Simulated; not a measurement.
# Mn2Sc2O4, LDA +U: a self-consistent calculation at fixed positions

Program: an electronic-structure code (development build), plane waves with its own PAW datasets. The cell is a known structure type with other elements put in, at an estimated volume. It was generated, and needn't be a real material.

## Input

Lengths are in Å, energies in eV and positions fractional. Keys for the starting density, mixing and convergence are left out.

```yaml
crystal:
  lattice:
    - [3.19344881, 0.0, 0.0]
    - [-1.59672441, 2.7656103, 0.0]
    - [0.0, 0.0, 11.32793999]
  atoms:
    - { symbol: Mn, position: [0.3333, 0.6667, 0.25], spin: 4.5, spin_axis: [1.0, 0.0, 0.0] }
    - { symbol: Mn, position: [0.6666, 0.3333, 0.75], spin: 4.5, spin_axis: [-0.5, 0.86602, 0.0] }
    - { symbol: Sc, position: [0.0, 0.0, 0.0] }
    - { symbol: Sc, position: [0.0, 0.0, 0.5] }
    - { symbol: O, position: [0.3333, 0.6667, 0.08941] }
    - { symbol: O, position: [0.6666, 0.3333, 0.58941] }
    - { symbol: O, position: [0.3333, 0.6667, 0.41059] }
    - { symbol: O, position: [0.6667, 0.3334, 0.91059] }
kpoints:
  mp_grid: { grid: [6, 6, 2], shift: [0.0, 0.0, 0.5] }
magnetization:
  noncollinear: true
  spin_orbit: false
scf:
  occupations: { method: fermi_dirac }
hamiltonian:
  pseudopotentials: { kind: paw }
  xc: lda
  hubbard:
    projectors: all-electron-ortho-atomic
    sites: [{ species: Mn, l: d, u_eff: 1.91 }]
basis:
  ecutwfc: 420
```

## Result

- Free energy: -14089.0686 eV per cell, -1761.1336 eV per atom (its zero depends on the PAW datasets)
- Energy extrapolated to zero smearing: -14089.0530 eV per cell
- Valence electrons: 76
- k-points at the start of the run: 72
- Spin: spinor wavefunctions
- Total spin moment of the cell: about (1.0, 1.8, 0.0) μB

Electrons near each atom are the smooth valence density's integral over a sphere (radii in Å: Mn 1.40, Sc 1.40, O 0.95). The spheres may overlap, only waves up to 11 Å⁻¹ are summed, and the values aren't ionic charges. The spin moments are the program's own, under a smooth weight round each atom that overlaps its neighbours', so an atom can show some of a neighbour's spin and they needn't add up to the total.

| Atom | Electrons | Spin moment (x, y, z), μB |
|---|---|---|
| Mn 1 | 14.89 | 3.42, -0.91, 0.00 |
| Mn 2 | 14.89 | -2.49, 2.50, 0.00 |
| Sc 3 | 10.16 | 0.00, 0.01, 0.00 |
| Sc 4 | 10.16 | 0.00, 0.01, 0.00 |
| O 5 | 5.79 | 0.28, -0.07, 0.00 |
| O 6 | 5.79 | -0.20, 0.21, 0.00 |
| O 7 | 5.79 | 0.28, -0.07, 0.00 |
| O 8 | 5.79 | -0.20, 0.21, 0.00 |

Eigenvalues of the Hubbard occupation matrices (spin and orbital together):

- Mn 1 3d: 0.07 0.07 0.13 0.13 0.36 0.76 0.99 0.99 0.99 0.99
- Mn 2 3d: 0.07 0.07 0.13 0.13 0.36 0.76 0.99 0.99 0.99 0.99

Long-wave Fourier components of the smooth valence density, as its integral over the cell times exp(-iG·r), in electrons:

| h k l | d, Å | Re | Im |
|---|---|---|---|
| 0 0 2 | 5.664 | 1.18 | 0.00 |
| 0 0 4 | 2.832 | 21.4 | 0.00 |
| 0 1 0 | 2.766 | -6.53 | 0.00 |
| 1 -1 0 | 2.766 | -6.53 | -0.01 |
| 1 0 0 | 2.766 | -6.53 | 0.00 |
| 0 1 1 | 2.687 | 24.3 | 0.00 |
| 0 1 -1 | 2.687 | -24.3 | 0.00 |
| 1 -1 1 | 2.687 | 24.3 | 0.01 |
| 1 -1 -1 | 2.687 | -24.3 | -0.01 |
| 1 0 1 | 2.687 | -24.3 | -0.01 |
| 1 0 -1 | 2.687 | 24.3 | 0.01 |
| 0 1 2 | 2.485 | 16.3 | 0.00 |
| 0 1 -2 | 2.485 | 16.3 | 0.00 |
| 1 -1 2 | 2.485 | 16.3 | 0.00 |

This state isn't known to be the ground state.
